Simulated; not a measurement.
# NiTl2O2, a composed functional: a self-consistent calculation at fixed positions

Program: an electronic-structure code (development build), plane waves with its own PAW datasets. The cell is a known structure type with other elements put in, at an estimated volume. It was generated, and needn't be a real material.

## Input

Lengths are in Å, energies in eV and positions fractional. Keys for the starting density, mixing and convergence are left out.

```yaml
crystal:
  lattice:
    - [3.21872475, 0.0, 0.0]
    - [-1.60936238, 2.78749905, 0.0]
    - [-1.60936238, 0.92916669, 8.83192708]
  atoms:
    - { symbol: Ni, position: [0.0, 0.0, 0.0], spin: 2.0 }
    - { symbol: Tl, position: [0.21395, 0.78605, 0.64185] }
    - { symbol: Tl, position: [0.78605, 0.21395, 0.35815] }
    - { symbol: O, position: [0.37589, 0.62411, 0.12767] }
    - { symbol: O, position: [0.62411, 0.37589, 0.87233] }
kpoints:
  mp_grid: { grid: [4, 4, 1], shift: [0, 0, 0] }
magnetization:
  spin_polarized: true
scf:
  occupations: { method: fermi_dirac }
hamiltonian:
  pseudopotentials: { kind: paw }
  xc:
    exchange: pbe
    correlation: pbe
    exx: { coeff: 0.205, omega: 0.316 }
basis:
  ecutwfc: 420
```

## Result

The hybrid ran on the mesh above. Its free energy and density were then corrected to a 6×6×2 mesh, by adding the change that a PBE run showed between the two meshes.

- Free energy: -29863.3452 eV per cell, -5972.6690 eV per atom (its zero depends on the PAW datasets)
- Valence electrons: 56
- k-points at the start of the run: 7
- Spin: collinear
- Total spin moment of the cell: about 1.6 μB

Electrons near each atom are the smooth valence density's integral over a sphere (radii in Å: Ni 1.38, Tl 1.40, O 0.95). The spheres may overlap, only waves up to 11 Å⁻¹ are summed, and the values aren't ionic charges. The spin moments are the program's own, from other spheres that don't overlap.

| Atom | Electrons | Spin moment, μB |
|---|---|---|
| Ni 1 | 17.18 | 1.59 |
| Tl 2 | 11.28 | 0.02 |
| Tl 3 | 11.28 | 0.02 |
| O 4 | 5.53 | -0.06 |
| O 5 | 5.53 | -0.06 |

Long-wave Fourier components of the smooth valence density, as its integral over the cell times exp(-iG·r), in electrons:

| h k l | d, Å | Re | Im |
|---|---|---|---|
| 0 0 1 | 8.832 | 10.5 | 0.00 |
| 0 0 2 | 4.416 | 11.2 | 0.00 |
| 0 0 3 | 2.944 | 18.6 | 0.00 |
| 1 0 0 | 2.772 | 9.76 | 0.00 |
| 1 -1 -1 | 2.772 | 9.75 | 0.00 |
| 0 1 0 | 2.772 | 9.76 | 0.00 |
| 0 1 1 | 2.728 | 1.78 | 0.00 |
| 1 0 -1 | 2.728 | 1.78 | 0.00 |
| 1 -1 0 | 2.728 | 1.80 | 0.00 |
| 1 0 1 | 2.569 | 11.5 | 0.00 |
| 1 -1 -2 | 2.569 | 11.5 | 0.00 |
| 0 1 -1 | 2.569 | 11.5 | 0.00 |
| 1 0 -2 | 2.467 | 27.6 | 0.00 |
| 1 -1 1 | 2.467 | 27.5 | 0.00 |

This state isn't known to be the ground state.
